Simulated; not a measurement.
# SnTaO3Pd2N2Br2, a composed functional: a self-consistent calculation at fixed positions

Program: an electronic-structure code (development build), plane waves with its own PAW datasets. The cell is a stack of two films. It was generated, and needn't be a real material.

## Input

Lengths are in Å, energies in eV and positions fractional. Keys for the starting density, mixing and convergence are left out.

```yaml
crystal:
  lattice:
    - [3.624095, 0.042029, -0.06412]
    - [-0.045016, -4.046947, -0.070199]
    - [-0.224761, 0.229741, 13.265744]
  atoms:
    - { symbol: Sn, position: [0.908263, 0.083271, 0.086256] }
    - { symbol: Ta, position: [0.457301, 0.575114, 0.247756] }
    - { symbol: O, position: [0.377818, 0.071751, 0.222937] }
    - { symbol: O, position: [0.962582, 0.631213, 0.246137] }
    - { symbol: O, position: [0.409588, 0.627593, 0.096671] }
    - { symbol: Pd, position: [0.830158, 0.915261, 0.542953] }
    - { symbol: Pd, position: [0.329971, 0.437695, 0.417585] }
    - { symbol: "N", position: [0.326229, 0.896143, 0.457503] }
    - { symbol: "N", position: [0.837135, 0.436325, 0.511438] }
    - { symbol: Br, position: [0.339506, 0.940633, 0.70067] }
    - { symbol: Br, position: [0.794238, 0.422676, 0.912622] }
kpoints:
  mp_grid: { grid: [5, 5, 2], shift: [0.0, 0.5, 0.0] }
magnetization:
  spin_polarized: false
scf:
  occupations: { method: fermi_dirac }
hamiltonian:
  pseudopotentials: { kind: paw }
  xc:
    exchange: { pbe: { weight: 1.0, kappa: 1.004, mu: 0.1142 } }
    correlation: pbe
basis:
  ecutwfc: 420
```

## Result

- Free energy: -37371.8274 eV per cell, -3397.4389 eV per atom (its zero depends on the PAW datasets)
- Energy extrapolated to zero smearing: -37371.7268 eV per cell
- Valence electrons: 105
- k-points at the start of the run: 26
- Spin: not polarised

Electrons near each atom are the smooth valence density's integral over a sphere (radii in Å: Sn 1.40, Ta 1.40, O 0.95, Pd 1.40, N 1.02, Br 1.40). The spheres may overlap, only waves up to 11 Å⁻¹ are summed, and the values aren't ionic charges.

| Atom | Electrons |
|---|---|
| Sn 1 | 11.93 |
| Ta 2 | 12.28 |
| O 3 | 5.68 |
| O 4 | 5.94 |
| O 5 | 5.54 |
| Pd 6 | 17.41 |
| Pd 7 | 17.64 |
| N 8 | 4.71 |
| N 9 | 4.63 |
| Br 10 | 5.89 |
| Br 11 | 5.93 |

Long-wave Fourier components of the smooth valence density, as its integral over the cell times exp(-iG·r), in electrons:

| h k l | d, Å | Re | Im |
|---|---|---|---|
| 0 0 1 | 13.254 | -20.3 | -29.5 |
| 0 0 2 | 6.627 | 14.3 | -9.34 |
| 0 0 3 | 4.418 | -18.8 | -0.87 |
| 0 1 0 | 4.044 | -2.77 | 6.21 |
| 0 1 -1 | 3.907 | 0.00 | -20.3 |
| 0 1 1 | 3.831 | 1.64 | 7.42 |
| 1 0 0 | 3.622 | -3.37 | -1.66 |
| 1 0 -1 | 3.525 | 14.9 | -3.97 |
| 0 1 -2 | 3.508 | -0.54 | 19.5 |
| 1 0 1 | 3.463 | -8.51 | 12.7 |
| 0 1 2 | 3.399 | 13.8 | -26.9 |
| 0 0 4 | 3.313 | 11.0 | 1.68 |
| 1 0 -2 | 3.226 | -1.49 | 21.7 |
| 1 0 2 | 3.132 | 24.1 | 3.62 |

This state isn't known to be the ground state.
